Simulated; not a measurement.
# Cu10Er2, r2SCAN: a self-consistent calculation at fixed positions

Program: an electronic-structure code (development build), plane waves with its own PAW datasets. The cell matches entry 1524136 of the Crystallography Open Database, at 1.029 times its volume per atom.

## Input

Lengths are in Å, energies in eV and positions fractional. Keys for the starting density, mixing and convergence are left out.

```yaml
crystal:
  lattice:
    - [3.53501575, 7.0700315, 3.53501575]
    - [3.53501575, 0.0, 3.53501575]
    - [-3.53501575, 0.0, 3.53501575]
  atoms:
    - { symbol: Cu, position: [0.125, 0.625, 0.5], spin: 1.0 }
    - { symbol: Cu, position: [0.625, 0.625, 0.0], spin: -1.0 }
    - { symbol: Cu, position: [0.375, 0.625, 0.75], spin: 1.0 }
    - { symbol: Cu, position: [0.875, 0.625, 0.25], spin: -1.0 }
    - { symbol: Cu, position: [0.375, 0.625, 0.25], spin: 1.0 }
    - { symbol: Cu, position: [0.875, 0.625, 0.75], spin: -1.0 }
    - { symbol: Cu, position: [0.125, 0.125, 0.5], spin: 1.0 }
    - { symbol: Cu, position: [0.625, 0.125, 0.0], spin: -1.0 }
    - { symbol: Cu, position: [0.25, 0.25, 0.0], spin: 1.0 }
    - { symbol: Cu, position: [0.75, 0.25, 0.5], spin: -1.0 }
    - { symbol: Er, position: [0.0, 0.0, 0.0], spin: 3.0 }
    - { symbol: Er, position: [0.5, 0.0, 0.5], spin: -3.0 }
kpoints:
  mp_grid: { grid: [3, 5, 4], shift: [0.5, 0.5, 0.0] }
magnetization:
  spin_polarized: true
scf:
  occupations: { method: fermi_dirac }
hamiltonian:
  pseudopotentials: { kind: paw }
  xc: r2scan
basis:
  ecutwfc: 500
```

## Result

- Free energy: -90513.5993 eV per cell, -7542.7999 eV per atom (its zero depends on the PAW datasets)
- Energy extrapolated to zero smearing: -90513.4722 eV per cell
- Valence electrons: 234
- k-points at the start of the run: 31 (the crystal's symmetry wasn't imposed)
- Spin: collinear

Electrons near each atom are the smooth valence density's integral over a sphere (radii in Å: Cu 1.40, Er 1.40). The spheres may overlap, only waves up to 11 Å⁻¹ are summed, and the values aren't ionic charges. The spin moments are the program's own, from other spheres that don't overlap.

| Atom | Electrons | Spin moment, μB |
|---|---|---|
| Cu 1 | 18.70 | 0.00 |
| Cu 2 | 18.70 | 0.00 |
| Cu 3 | 18.69 | 0.00 |
| Cu 4 | 18.69 | 0.00 |
| Cu 5 | 18.69 | 0.00 |
| Cu 6 | 18.69 | 0.00 |
| Cu 7 | 18.70 | 0.00 |
| Cu 8 | 18.70 | 0.00 |
| Cu 9 | 18.17 | 0.00 |
| Cu 10 | 18.17 | 0.00 |
| Er 11 | 19.74 | 2.94 |
| Er 12 | 19.74 | -2.94 |

Long-wave Fourier components of the smooth valence density, as its integral over the cell times exp(-iG·r), in electrons:

| h k l | d, Å | Re | Im |
|---|---|---|---|
| 0 1 0 | 4.082 | -12.2 | 13.5 |
| 1 0 1 | 4.082 | -12.2 | 13.5 |
| 1 0 -1 | 4.082 | -12.2 | 13.5 |
| 2 1 0 | 4.082 | -12.2 | -13.5 |
| 1 1 1 | 3.535 | 0.42 | 0.00 |
| 1 1 -1 | 3.535 | 0.42 | 0.00 |
| 2 0 0 | 3.535 | 0.41 | -0.01 |
| 3 1 1 | 2.500 | 51.6 | 0.00 |
| 3 1 -1 | 2.500 | 51.6 | 0.00 |
| 0 0 2 | 2.500 | 51.6 | 0.00 |
| 1 -1 1 | 2.500 | 51.6 | 0.00 |
| 1 -1 -1 | 2.500 | 51.6 | 0.00 |
| 2 2 0 | 2.500 | 51.6 | 0.00 |
| 3 2 1 | 2.132 | 55.4 | -57.6 |

This state isn't known to be the ground state. An open f shell has many self-consistent states, and a run often ends in a higher one.
